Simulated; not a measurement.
# Mg2Gd2, PBE: a self-consistent calculation at fixed positions

Program: an electronic-structure code (development build), plane waves with its own PAW datasets. The cell matches entry 1522527 of the Crystallography Open Database, at 1.048 times its volume per atom.

## Input

Lengths are in Å, energies in eV and positions fractional. Keys for the starting density, mixing and convergence are left out.

```yaml
crystal:
  lattice:
    - [7.76890697, 0.0, 0.0]
    - [0.0, 3.88445349, 0.0]
    - [0.0, 0.0, 3.88445349]
  atoms:
    - { symbol: Mg, position: [0.25, 0.5, 0.5] }
    - { symbol: Mg, position: [0.75, 0.5, 0.5] }
    - { symbol: Gd, position: [0.0, 0.0, 0.0] }
    - { symbol: Gd, position: [0.5, 0.0, 0.0] }
kpoints:
  mp_grid: { grid: [3, 5, 5], shift: [0.5, 0.0, 0.0] }
magnetization:
  spin_polarized: true
scf:
  occupations: { method: fermi_dirac }
hamiltonian:
  pseudopotentials: { kind: paw }
  xc: pbe
basis:
  ecutwfc: 420
```

## Result

- Free energy: -22512.5270 eV per cell, -5628.1318 eV per atom (its zero depends on the PAW datasets)
- Energy extrapolated to zero smearing: -22512.4273 eV per cell
- Valence electrons: 56
- k-points at the start of the run: 38 (the crystal's symmetry wasn't imposed)
- Spin: collinear
- Total spin moment of the cell: about 0.0 μB

Electrons near each atom are the smooth valence density's integral over a sphere (radii in Å: Mg 1.40, Gd 1.40). The spheres may overlap, only waves up to 11 Å⁻¹ are summed, and the values aren't ionic charges. The spin moments are the program's own, from other spheres that don't overlap.

| Atom | Electrons | Spin moment, μB |
|---|---|---|
| Mg 1 | 8.92 | 0.00 |
| Mg 2 | 8.92 | 0.00 |
| Gd 3 | 15.66 | 7.14 |
| Gd 4 | 15.66 | -7.15 |

Long-wave Fourier components of the smooth valence density, as its integral over the cell times exp(-iG·r), in electrons:

| h k l | d, Å | Re | Im |
|---|---|---|---|
| 0 0 1 | 3.885 | 9.19 | 0.00 |
| 0 1 0 | 3.885 | 9.19 | 0.00 |
| 2 0 0 | 3.885 | 9.23 | 0.00 |
| 0 1 1 | 2.747 | 32.7 | 0.00 |
| 0 1 -1 | 2.747 | 32.7 | 0.00 |
| 2 0 1 | 2.747 | 32.7 | 0.00 |
| 2 0 -1 | 2.747 | 32.7 | 0.00 |
| 2 1 0 | 2.747 | 32.7 | 0.00 |
| 2 -1 0 | 2.747 | 32.7 | 0.00 |
| 2 1 1 | 2.243 | 3.27 | 0.00 |
| 2 1 -1 | 2.243 | 3.27 | 0.00 |
| 2 -1 1 | 2.243 | 3.27 | 0.00 |
| 2 -1 -1 | 2.243 | 3.27 | 0.00 |
| 0 0 2 | 1.942 | 24.0 | 0.00 |

This state isn't known to be the ground state.
